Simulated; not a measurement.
# Si2Mn2Tb, PBE: a self-consistent calculation at fixed positions

Program: an electronic-structure code (development build), plane waves with its own PAW datasets. The cell is strained, with displaced atoms. It was generated, and needn't be a real material.

## Input

Lengths are in Å, energies in eV and positions fractional. Keys for the starting density, mixing and convergence are left out.

```yaml
crystal:
  lattice:
    - [-0.030892, 4.141399, -0.051512]
    - [3.793074, -0.030892, 0.003949]
    - [1.875832, 2.123857, -5.109127]
  atoms:
    - { symbol: Si, position: [0.367828, 0.374532, 0.248701], spin: 0.0 }
    - { symbol: Si, position: [0.591178, 0.628184, 0.760352], spin: 0.0 }
    - { symbol: Mn, position: [0.741017, 0.263108, 0.503249], spin: 4.5 }
    - { symbol: Mn, position: [0.283521, 0.744316, 0.50062], spin: 4.5 }
    - { symbol: Tb, position: [0.992459, 0.996921, 0.00667], spin: 6.0 }
kpoints:
  mp_grid: { grid: [5, 5, 4], shift: [0.5, 0.5, 0.5] }
magnetization:
  spin_polarized: true
scf:
  occupations: { method: fermi_dirac }
hamiltonian:
  pseudopotentials: { kind: paw }
  xc: pbe
basis:
  ecutwfc: 420
```

## Result

- Free energy: -19015.7412 eV per cell, -3803.1482 eV per atom (its zero depends on the PAW datasets)
- Energy extrapolated to zero smearing: -19015.6200 eV per cell
- Valence electrons: 57
- k-points at the start of the run: 50
- Spin: collinear
- Total spin moment of the cell: about 2.5 μB

Electrons near each atom are the smooth valence density's integral over a sphere (radii in Å: Si 1.40, Mn 1.40, Tb 1.40). The spheres may overlap, only waves up to 11 Å⁻¹ are summed, and the values aren't ionic charges. The spin moments are the program's own, from other spheres that don't overlap.

| Atom | Electrons | Spin moment, μB |
|---|---|---|
| Si 1 | 3.81 | 0.05 |
| Si 2 | 3.83 | 0.05 |
| Mn 3 | 14.83 | -1.73 |
| Mn 4 | 14.86 | -1.71 |
| Tb 5 | 16.77 | 5.96 |

Long-wave Fourier components of the smooth valence density, as its integral over the cell times exp(-iG·r), in electrons:

| h k l | d, Å | Re | Im |
|---|---|---|---|
| 0 0 1 | 5.084 | -10.5 | -0.34 |
| 1 0 1 | 3.869 | 14.1 | -0.46 |
| 1 0 0 | 3.800 | 7.52 | 0.51 |
| 0 1 0 | 3.556 | 9.34 | 0.31 |
| 0 1 1 | 3.551 | 12.1 | -0.26 |
| 1 -1 0 | 2.818 | -6.91 | 1.64 |
| 1 1 1 | 2.775 | -7.17 | 2.68 |
| 1 0 2 | 2.656 | 9.23 | -0.05 |
| 1 0 -1 | 2.590 | 13.6 | 0.88 |
| 0 0 2 | 2.542 | 27.1 | -1.21 |
| 0 1 -1 | 2.530 | 11.6 | 0.61 |
| 0 1 2 | 2.525 | 9.20 | -0.61 |
| 1 -1 1 | 2.485 | 27.5 | -1.33 |
| 1 1 2 | 2.453 | 27.4 | -2.41 |

This state isn't known to be the ground state. An open f shell has many self-consistent states, and a run often ends in a higher one.
